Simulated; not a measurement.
# PbGeTe3, PBE: a self-consistent calculation at fixed positions

Program: an electronic-structure code (development build), plane waves with its own PAW datasets. The cell is a slab in vacuum. It was generated, and needn't be a real material.

## Input

Lengths are in Å, energies in eV and positions fractional. Keys for the starting density, mixing and convergence are left out.

```yaml
crystal:
  lattice:
    - [7.098766, 0.0, 0.0]
    - [3.564918, -6.131165, 0.0]
    - [0.0, 0.0, 20.84690404]
  atoms:
    - { symbol: Pb, position: [0.314566, 0.333549, 0.54666705] }
    - { symbol: Ge, position: [0.011133, 0.985324, 0.50450536] }
    - { symbol: Te, position: [0.665756, 0.973708, 0.45700334] }
    - { symbol: Te, position: [0.001236, 0.288332, 0.46388339] }
    - { symbol: Te, position: [0.344855, 0.660996, 0.45333295] }
kpoints:
  mp_grid: { grid: [3, 3, 1], shift: [0.0, 0.0, 0.0] }
magnetization:
  spin_polarized: false
scf:
  occupations: { method: fermi_dirac }
hamiltonian:
  pseudopotentials: { kind: paw }
  xc: pbe
basis:
  ecutwfc: 420
efield:
  axis: 3
  dipole_correction: true
```

## Result

- Free energy: -37139.7877 eV per cell, -7427.9575 eV per atom (its zero depends on the PAW datasets)
- Energy extrapolated to zero smearing: -37139.7215 eV per cell
- Valence electrons: 76
- k-points at the start of the run: 5
- Spin: not polarised

Electrons near each atom are the smooth valence density's integral over a sphere (radii in Å: Pb 1.40, Ge 1.40, Te 1.40). The spheres may overlap, only waves up to 11 Å⁻¹ are summed, and the values aren't ionic charges.

| Atom | Electrons |
|---|---|
| Pb 1 | 11.91 |
| Ge 2 | 13.08 |
| Te 3 | 13.99 |
| Te 4 | 14.21 |
| Te 5 | 14.03 |

Long-wave Fourier components of the smooth valence density, as its integral over the cell times exp(-iG·r), in electrons:

| h k l | d, Å | Re | Im |
|---|---|---|---|
| 0 0 1 | 20.847 | -72.7 | -8.02 |
| 0 0 2 | 10.424 | 63.7 | 14.9 |
| 0 0 3 | 6.949 | -50.5 | -19.8 |
| 1 1 0 | 6.150 | 7.09 | 6.38 |
| 1 0 0 | 6.137 | 6.90 | -11.1 |
| 0 1 0 | 6.131 | 9.60 | -8.31 |
| 1 1 1 | 5.899 | -10.1 | -8.37 |
| 1 1 -1 | 5.899 | -4.20 | -3.36 |
| 1 0 1 | 5.887 | -4.36 | 10.5 |
| 1 0 -1 | 5.887 | -10.2 | 10.5 |
| 0 1 1 | 5.882 | -5.88 | 5.91 |
| 0 1 -1 | 5.882 | -13.5 | 10.1 |
| 1 1 2 | 5.297 | 12.9 | 8.94 |
| 1 1 -2 | 5.297 | 1.85 | -0.08 |

This state isn't known to be the ground state.
